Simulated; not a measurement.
# Zr2Cr4, PBE +U with spin-orbit coupling: a self-consistent calculation at fixed positions

Program: an electronic-structure code (development build), plane waves with its own PAW datasets. The cell is strained, with displaced atoms. It was generated, and needn't be a real material.

## Input

Lengths are in Å, energies in eV and positions fractional. Keys for the starting density, mixing and convergence are left out.

```yaml
crystal:
  lattice:
    - [-0.004801, 3.638868, 3.65085]
    - [3.608688, 0.011377, 3.634672]
    - [3.62341, 3.637412, -0.003346]
  atoms:
    - { symbol: Zr, position: [0.001923, 0.998642, 0.029071] }
    - { symbol: Zr, position: [0.26665, 0.235696, 0.266862] }
    - { symbol: Cr, position: [0.646655, 0.623501, 0.622113], spin: 3, spin_axis: [0.70574, 0.70847, -0.00065] }
    - { symbol: Cr, position: [0.15763, 0.603516, 0.610918], spin: -3, spin_axis: [0.70574, 0.70847, -0.00065] }
    - { symbol: Cr, position: [0.657105, 0.636385, 0.089238], spin: 3, spin_axis: [0.70574, 0.70847, -0.00065] }
    - { symbol: Cr, position: [0.6242, 0.151701, 0.623539], spin: -3, spin_axis: [0.70574, 0.70847, -0.00065] }
kpoints:
  mp_grid: { grid: [4, 4, 4], shift: [0.5, 0.5, 0.0] }
magnetization:
  noncollinear: true
  spin_orbit: true
scf:
  occupations: { method: fermi_dirac }
hamiltonian:
  pseudopotentials: { kind: paw_fr }
  xc: pbe
  hubbard:
    projectors: all-electron-ortho-atomic
    sites: [{ species: Cr, l: d, u_eff: 2.36 }]
basis:
  ecutwfc: 420
```

## Result

- Free energy: -21872.0489 eV per cell, -3645.3415 eV per atom (its zero depends on the PAW datasets)
- Energy extrapolated to zero smearing: -21871.9536 eV per cell
- Valence electrons: 80
- k-points at the start of the run: 64
- Spin: spinor wavefunctions
- Total spin moment of the cell: about (0.0, 0.0, 0.0) μB

Electrons near each atom are the smooth valence density's integral over a sphere (radii in Å: Zr 1.40, Cr 1.40). The spheres may overlap, only waves up to 11 Å⁻¹ are summed, and the values aren't ionic charges. The spin moments are the program's own, under a smooth weight round each atom that overlaps its neighbours', so an atom can show some of a neighbour's spin and they needn't add up to the total.

| Atom | Electrons | Spin moment (x, y, z), μB |
|---|---|---|
| Zr 1 | 10.16 | -0.02, 0.00, 0.00 |
| Zr 2 | 10.15 | -0.04, 0.00, 0.00 |
| Cr 3 | 13.60 | -2.87, -0.68, -0.23 |
| Cr 4 | 13.63 | -2.85, 0.47, 0.46 |
| Cr 5 | 13.59 | 2.93, 0.43, -0.19 |
| Cr 6 | 13.63 | 2.91, -0.20, -0.06 |

Eigenvalues of the Hubbard occupation matrices (spin and orbital together):

- Cr 3 3d: 0.10 0.11 0.13 0.19 0.20 0.82 0.84 0.88 0.89 0.90
- Cr 4 3d: 0.10 0.12 0.14 0.19 0.20 0.82 0.84 0.87 0.89 0.90
- Cr 5 3d: 0.10 0.11 0.14 0.19 0.20 0.82 0.84 0.86 0.89 0.91
- Cr 6 3d: 0.11 0.11 0.14 0.20 0.21 0.82 0.84 0.86 0.89 0.90

Long-wave Fourier components of the smooth valence density, as the integral over the cell of the density times exp(-iG·r), in electrons:

| h k l | d, Å | Re | Im |
|---|---|---|---|
| 1 0 0 | 4.202 | -7.53 | 8.66 |
| 0 0 1 | 4.200 | -8.07 | 7.34 |
| 1 1 1 | 4.195 | -7.45 | -8.70 |
| 0 1 0 | 4.177 | -8.97 | 5.95 |
| 1 1 0 | 3.644 | -1.74 | 0.40 |
| 1 0 1 | 3.632 | -0.08 | 0.11 |
| 0 1 1 | 3.618 | 2.59 | -1.14 |
| 2 1 1 | 2.577 | 9.48 | -1.75 |
| 1 0 -1 | 2.575 | 10.6 | 5.43 |
| 0 1 -1 | 2.568 | 9.92 | 6.10 |
| 1 1 2 | 2.567 | 9.24 | -3.85 |
| 1 2 1 | 2.561 | 9.85 | 2.78 |
| 1 -1 0 | 2.560 | 9.96 | -1.99 |
| 2 1 0 | 2.200 | 18.0 | 8.84 |

This state isn't known to be the ground state.
